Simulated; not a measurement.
# BaB2O5Cu, PBE: a self-consistent calculation at fixed positions

Program: an electronic-structure code (development build), plane waves with its own PAW datasets. The cell is disordered. It was generated, and needn't be a real material.

## Input

Lengths are in Å, energies in eV and positions fractional. Keys for the starting density, mixing and convergence are left out.

```yaml
crystal:
  lattice:
    - [4.213375, 0.947359, 0.083625]
    - [-0.142934, 5.732159, -0.390544]
    - [-0.176403, 1.29693, 5.348879]
  atoms:
    - { symbol: Ba, position: [0.023652, 0.189523, 0.268556] }
    - { symbol: B, position: [0.194125, 0.608719, 0.697672] }
    - { symbol: B, position: [0.499543, 0.719778, 0.963407] }
    - { symbol: O, position: [0.612544, 0.722657, 0.407675] }
    - { symbol: O, position: [0.329204, 0.188666, 0.784224] }
    - { symbol: O, position: [0.471715, 0.393511, 0.963359] }
    - { symbol: O, position: [0.857146, 0.404908, 0.757591] }
    - { symbol: O, position: [0.053548, 0.665432, 0.345215] }
    - { symbol: Cu, position: [0.849229, 0.967492, 0.807537] }
kpoints:
  mp_grid: { grid: [4, 3, 4], shift: [0.5, 0.5, 0.0] }
magnetization:
  spin_polarized: false
scf:
  occupations: { method: fermi_dirac }
  lower_state_search: "off"
hamiltonian:
  pseudopotentials: { kind: paw }
  xc: pbe
basis:
  ecutwfc: 420
```

## Result

- Free energy: -15707.0083 eV per cell, -1745.2231 eV per atom (its zero depends on the PAW datasets)
- Energy extrapolated to zero smearing: -15706.9176 eV per cell
- Valence electrons: 65
- k-points at the start of the run: 24
- Spin: not polarised

Electrons near each atom are the smooth valence density's integral over a sphere (radii in Å: Ba 1.40, B 1.15, O 0.95, Cu 1.40). The spheres may overlap, only waves up to 11 Å⁻¹ are summed, and the values aren't ionic charges.

| Atom | Electrons |
|---|---|
| Ba 1 | 7.32 |
| B 2 | 2.08 |
| B 3 | 2.08 |
| O 4 | 5.25 |
| O 5 | 5.34 |
| O 6 | 5.42 |
| O 7 | 5.34 |
| O 8 | 5.33 |
| Cu 9 | 18.12 |

Long-wave Fourier components of the smooth valence density, as the integral over the cell of the density times exp(-iG·r), in electrons:

| h k l | d, Å | Re | Im |
|---|---|---|---|
| 0 1 0 | 5.561 | 6.86 | -0.60 |
| 0 0 1 | 5.427 | 5.83 | 16.5 |
| 0 1 1 | 4.251 | 9.11 | 3.16 |
| 1 0 0 | 4.238 | 10.5 | 11.0 |
| 1 1 0 | 3.728 | 2.73 | 9.44 |
| 0 1 -1 | 3.598 | -1.47 | -18.5 |
| 1 0 1 | 3.351 | -13.1 | 4.05 |
| 1 0 -1 | 3.329 | 6.99 | -0.79 |
| 1 1 1 | 3.255 | -6.07 | 10.8 |
| 1 -1 0 | 3.100 | 14.3 | 7.95 |
| 1 1 -1 | 2.918 | 17.6 | 4.33 |
| 1 -1 -1 | 2.799 | 9.81 | -7.06 |
| 0 2 0 | 2.781 | 3.53 | 2.50 |
| 0 0 2 | 2.713 | -16.9 | 21.0 |

This state isn't known to be the ground state.
